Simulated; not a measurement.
# F5NKTl2Mo, PBE: a self-consistent calculation at fixed positions

Program: an electronic-structure code (development build), plane waves with its own PAW datasets. The cell is a crystal's, with a point defect. It was generated, and needn't be a real material.

## Input

Lengths are in Å, energies in eV and positions fractional. Keys for the starting density, mixing and convergence are left out.

```yaml
crystal:
  lattice:
    - [-0.107212, 4.462391, 4.614091]
    - [4.909472, -0.030238, 4.537117]
    - [4.692609, 4.168554, 0.186625]
  atoms:
    - { symbol: F, position: [0.762938, 0.244747, 0.240063] }
    - { symbol: F, position: [0.22546, 0.759854, 0.243408] }
    - { symbol: F, position: [0.235689, 0.748349, 0.790505] }
    - { symbol: F, position: [0.790346, 0.227846, 0.754735] }
    - { symbol: F, position: [0.253957, 0.203709, 0.803088] }
    - { symbol: "N", position: [0.771479, 0.780017, 0.212829] }
    - { symbol: K, position: [0.452295, 0.511609, 0.518806] }
    - { symbol: Tl, position: [0.252859, 0.251517, 0.26572] }
    - { symbol: Tl, position: [0.738714, 0.745506, 0.774957] }
    - { symbol: Mo, position: [0.008793, 0.019677, 0.999199] }
kpoints:
  mp_grid: { grid: [4, 4, 4], shift: [0.5, 0.0, 0.5] }
magnetization:
  spin_polarized: false
scf:
  occupations: { method: gaussian, width: 0.2533 }
  lower_state_search: "off"
hamiltonian:
  pseudopotentials: { kind: paw }
  xc: pbe
total_charge: -1
basis:
  ecutwfc: 420
```

## Result

- Free energy: -33801.6323 eV per cell, -3380.1632 eV per atom (its zero depends on the PAW datasets)
- Energy extrapolated to zero smearing: -33801.5283 eV per cell
- Valence electrons: 90
- k-points at the start of the run: 32
- Spin: not polarised

Electrons near each atom are the smooth valence density's integral over a sphere (radii in Å: F 0.96, N 1.02, K 1.40, Tl 1.40, Mo 1.40). The spheres may overlap, only waves up to 11 Å⁻¹ are summed, and the values aren't ionic charges.

| Atom | Electrons |
|---|---|
| F 1 | 6.66 |
| F 2 | 6.76 |
| F 3 | 6.66 |
| F 4 | 6.72 |
| F 5 | 6.76 |
| N 6 | 4.51 |
| K 7 | 8.08 |
| Tl 8 | 11.13 |
| Tl 9 | 11.13 |
| Mo 10 | 12.77 |

Long-wave Fourier components of the smooth valence density, as its integral over the cell times exp(-iG·r), in electrons:

| h k l | d, Å | Re | Im |
|---|---|---|---|
| 1 0 0 | 5.433 | 7.59 | -4.73 |
| 0 1 0 | 5.285 | 7.65 | -2.40 |
| 1 1 1 | 5.265 | 7.37 | -4.61 |
| 0 0 1 | 4.971 | 10.0 | 2.22 |
| 0 1 1 | 4.844 | 9.02 | 1.19 |
| 1 1 0 | 4.475 | 12.9 | -1.02 |
| 1 0 1 | 4.317 | 8.68 | 0.12 |
| 1 -1 0 | 3.344 | 15.6 | 2.44 |
| 1 2 1 | 3.332 | 19.7 | -2.75 |
| 1 0 -1 | 3.244 | 19.2 | 1.91 |
| 2 1 1 | 3.206 | 19.1 | 0.58 |
| 1 1 2 | 3.114 | 13.8 | -4.38 |
| 0 1 -1 | 3.016 | 18.8 | 0.33 |
| 0 2 1 | 2.932 | 4.22 | -2.24 |

This state isn't known to be the ground state.
